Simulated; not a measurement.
# Mo2C3Er2, r2SCAN: a self-consistent calculation at fixed positions

Program: an electronic-structure code (development build), plane waves with its own PAW datasets. The cell is strained, with displaced atoms. It was generated, and needn't be a real material.

## Input

Lengths are in Å, energies in eV and positions fractional. Keys for the starting density, mixing and convergence are left out.

```yaml
crystal:
  lattice:
    - [-0.021528, 3.413155, 0.036918]
    - [5.911247, -1.74418, 0.119511]
    - [1.963319, -0.07192, -5.398332]
  atoms:
    - { symbol: Mo, position: [0.176571, 0.298947, 0.653569], spin: 2.0 }
    - { symbol: Mo, position: [0.869523, 0.720751, 0.304138], spin: 2.0 }
    - { symbol: C, position: [0.019661, 0.007383, 0.996422], spin: 0.0 }
    - { symbol: Er, position: [0.383567, 0.762968, 0.820419], spin: 3.0 }
    - { symbol: Er, position: [0.617555, 0.230816, 0.169219], spin: 3.0 }
    - { symbol: C, position: [0.756485, 0.510083, 0.736189], spin: 0.0 }
    - { symbol: C, position: [0.236924, 0.511844, 0.251504], spin: 0.0 }
kpoints:
  mp_grid: { grid: [6, 3, 4], shift: [0.0, 0.5, 0.0] }
magnetization:
  spin_polarized: true
scf:
  occupations: { method: methfessel_paxton, width: 0.2172 }
hamiltonian:
  pseudopotentials: { kind: paw }
  xc: r2scan
basis:
  ecutwfc: 500
```

## Result

- Free energy: -34891.5137 eV per cell, -4984.5020 eV per atom (its zero depends on the PAW datasets)
- Energy extrapolated to zero smearing: -34891.5150 eV per cell
- Valence electrons: 84
- k-points at the start of the run: 38
- Spin: collinear
- Total spin moment of the cell: about 5.8 μB

Electrons near each atom are the smooth valence density's integral over a sphere (radii in Å: Mo 1.40, C 1.06, Er 1.40). The spheres may overlap, only waves up to 11 Å⁻¹ are summed, and the values aren't ionic charges. The spin moments are the program's own, from other spheres that don't overlap.

| Atom | Electrons | Spin moment, μB |
|---|---|---|
| Mo 1 | 12.61 | -0.13 |
| Mo 2 | 12.76 | -0.06 |
| C 3 | 3.81 | 0.01 |
| Er 4 | 19.95 | 2.96 |
| Er 5 | 19.90 | 2.97 |
| C 6 | 3.74 | 0.01 |
| C 7 | 3.82 | 0.00 |

Long-wave Fourier components of the smooth valence density, as its integral over the cell times exp(-iG·r), in electrons:

| h k l | d, Å | Re | Im |
|---|---|---|---|
| 0 1 0 | 5.592 | -5.24 | 0.75 |
| 0 0 1 | 5.442 | 10.1 | -0.72 |
| 0 1 1 | 4.728 | -5.73 | -0.18 |
| 0 1 -1 | 3.395 | 19.0 | 1.99 |
| 1 -1 0 | 3.268 | -9.29 | -0.66 |
| 1 0 0 | 3.260 | -10.2 | -1.64 |
| 1 -1 -1 | 2.955 | 10.4 | -2.04 |
| 0 2 1 | 2.891 | -15.8 | -1.43 |
| 1 0 1 | 2.890 | 11.8 | -0.41 |
| 0 1 2 | 2.828 | -26.1 | -3.86 |
| 0 2 0 | 2.796 | -32.6 | -0.31 |
| 0 0 2 | 2.721 | -25.4 | -3.37 |
| 1 0 -1 | 2.711 | -31.8 | 4.30 |
| 1 -1 1 | 2.670 | -31.6 | -0.47 |

This state isn't known to be the ground state. An open f shell has many self-consistent states, and a run often ends in a higher one.
